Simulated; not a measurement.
# I2N2Sr4, a composed functional: a self-consistent calculation at fixed positions

Program: an electronic-structure code (development build), plane waves with its own PAW datasets. The cell is disordered. It was generated, and needn't be a real material.

## Input

Lengths are in Å, energies in eV and positions fractional. Keys for the starting density, mixing and convergence are left out.

```yaml
crystal:
  lattice:
    - [6.815051, 0.396123, -0.49447]
    - [-0.435438, 6.985159, 0.123102]
    - [0.648244, 0.276153, 5.549673]
  atoms:
    - { symbol: I, position: [0.058821, 0.998664, 0.91057] }
    - { symbol: I, position: [0.643104, 0.677413, 0.967198] }
    - { symbol: "N", position: [0.640181, 0.152225, 0.603905] }
    - { symbol: "N", position: [0.244577, 0.788992, 0.201705] }
    - { symbol: Sr, position: [0.864098, 0.830514, 0.439476] }
    - { symbol: Sr, position: [0.437049, 0.507584, 0.497229] }
    - { symbol: Sr, position: [0.499691, 0.114935, 0.09981] }
    - { symbol: Sr, position: [0.072993, 0.460063, 0.003666] }
kpoints:
  mp_grid: { grid: [3, 3, 3], shift: [0.5, 0.5, 0.0] }
magnetization:
  spin_polarized: false
scf:
  occupations: { method: fermi_dirac }
  lower_state_search: "off"
hamiltonian:
  pseudopotentials: { kind: paw }
  xc: { exchange: slater, correlation: pbe }
basis:
  ecutwfc: 420
```

## Result

- Free energy: -28930.0762 eV per cell, -3616.2595 eV per atom (its zero depends on the PAW datasets)
- Energy extrapolated to zero smearing: -28929.9905 eV per cell
- Valence electrons: 84
- k-points at the start of the run: 14
- Spin: not polarised

Electrons near each atom are the smooth valence density's integral over a sphere (radii in Å: I 1.40, N 1.02, Sr 1.40). The spheres may overlap, only waves up to 11 Å⁻¹ are summed, and the values aren't ionic charges.

| Atom | Electrons |
|---|---|
| I 1 | 15.03 |
| I 2 | 15.10 |
| N 3 | 4.28 |
| N 4 | 4.37 |
| Sr 5 | 8.01 |
| Sr 6 | 8.00 |
| Sr 7 | 7.98 |
| Sr 8 | 7.99 |

Long-wave Fourier components of the smooth valence density, as its integral over the cell times exp(-iG·r), in electrons:

| h k l | d, Å | Re | Im |
|---|---|---|---|
| 0 1 0 | 6.987 | 6.56 | 14.5 |
| 1 0 0 | 6.837 | -1.26 | 4.68 |
| 0 0 1 | 5.578 | 22.7 | 1.50 |
| 1 -1 0 | 4.907 | 19.6 | -2.30 |
| 1 1 0 | 4.867 | 4.65 | 1.28 |
| 0 1 1 | 4.492 | 8.34 | 7.56 |
| 1 0 1 | 4.425 | 2.98 | 2.29 |
| 0 1 -1 | 4.237 | 1.39 | 2.47 |
| 1 0 -1 | 4.226 | 11.1 | -7.82 |
| 1 1 1 | 3.812 | -2.40 | -15.2 |
| 1 -1 -1 | 3.700 | 6.20 | -11.9 |
| 1 -1 1 | 3.669 | 3.16 | 7.98 |
| 1 1 -1 | 3.538 | -13.0 | -24.1 |
| 0 2 0 | 3.494 | 7.60 | -9.33 |

This state isn't known to be the ground state.
